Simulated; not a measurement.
# Cu4O4, r2SCAN +U: a self-consistent calculation at fixed positions

Program: an electronic-structure code (development build), plane waves with its own PAW datasets. The cell is a known structure type with other elements put in, at an estimated volume. It was generated, and needn't be a real material.

## Input

Lengths are in Å, energies in eV and positions fractional. Keys for the starting density, mixing and convergence are left out.

```yaml
crystal:
  lattice:
    - [0.0, 5.40476, 0.0]
    - [-1.560222, 2.70238, 4.993559]
    - [1.560222, 2.70238, 4.993559]
  atoms:
    - { symbol: Cu, position: [0.33335, 5.0e-05, 0.99995], spin: 0.7 }
    - { symbol: Cu, position: [0.83335, 0.50005, 0.49995], spin: 0.7 }
    - { symbol: Cu, position: [0.41665, 0.25005, 0.24995], spin: 0.7 }
    - { symbol: Cu, position: [0.91665, 0.75005, 0.74995], spin: 0.7 }
    - { symbol: O, position: [0.1424, 0.191, 0.1909] }
    - { symbol: O, position: [0.6424, 0.691, 0.6909] }
    - { symbol: O, position: [0.2257, 0.441, 0.4409] }
    - { symbol: O, position: [0.7257, 0.941, 0.9409] }
  symmetry: { detect: false, time_reversal: true }
kpoints:
  mp_grid: { grid: [4, 6, 6], shift: [0.5, 0.0, 0.0] }
magnetization:
  spin_polarized: true
scf:
  occupations: { method: gaussian, width: 0.2296 }
hamiltonian:
  pseudopotentials: { kind: paw }
  xc: r2scan
  hubbard:
    projectors: all-electron-ortho-atomic
    sites: [{ species: Cu, l: d, u: 5.95, j: 0.46 }]
basis:
  ecutwfc: 500
```

## Result

- Free energy: -28788.1224 eV per cell, -3598.5153 eV per atom (its zero depends on the PAW datasets)
- Energy extrapolated to zero smearing: -28788.1201 eV per cell
- Valence electrons: 100
- k-points at the start of the run: 72
- Spin: collinear
- Total spin moment of the cell: about 4.0 μB

Electrons near each atom are the smooth valence density's integral over a sphere (radii in Å: Cu 1.40, O 0.95). The spheres may overlap, only waves up to 11 Å⁻¹ are summed, and the values aren't ionic charges. The spin moments are the program's own, from other spheres that don't overlap.

| Atom | Electrons | Spin moment, μB |
|---|---|---|
| Cu 1 | 19.44 | 0.77 |
| Cu 2 | 19.44 | 0.76 |
| Cu 3 | 19.44 | 0.77 |
| Cu 4 | 19.44 | 0.77 |
| O 5 | 5.82 | 0.17 |
| O 6 | 5.83 | 0.13 |
| O 7 | 5.82 | 0.22 |
| O 8 | 5.82 | 0.18 |

Long-wave Fourier components of the smooth valence density, as its integral over the cell times exp(-iG·r), in electrons:

| h k l | d, Å | Re | Im |
|---|---|---|---|
| 0 1 1 | 4.994 | -0.05 | 0.00 |
| 1 0 0 | 4.753 | 0.02 | 0.03 |
| 1 1 1 | 4.753 | 0.04 | 0.04 |
| 0 0 1 | 2.978 | 0.11 | 0.05 |
| 0 1 0 | 2.978 | 0.06 | -0.02 |
| 1 2 2 | 2.834 | 0.06 | -0.08 |
| 1 0 1 | 2.702 | -35.9 | -0.10 |
| 1 1 0 | 2.702 | -35.9 | -0.01 |
| 2 1 1 | 2.702 | -35.9 | 0.03 |
| 0 2 2 | 2.497 | 54.0 | 15.7 |
| 1 0 -1 | 2.377 | 8.73 | -34.6 |
| 1 1 2 | 2.377 | -8.76 | -34.8 |
| 1 2 1 | 2.377 | -8.77 | -34.7 |
| 1 -1 0 | 2.377 | 8.74 | -34.7 |

A later search on this cell and these settings reached a state 1.7 meV per atom lower, so the state above isn't the ground state.
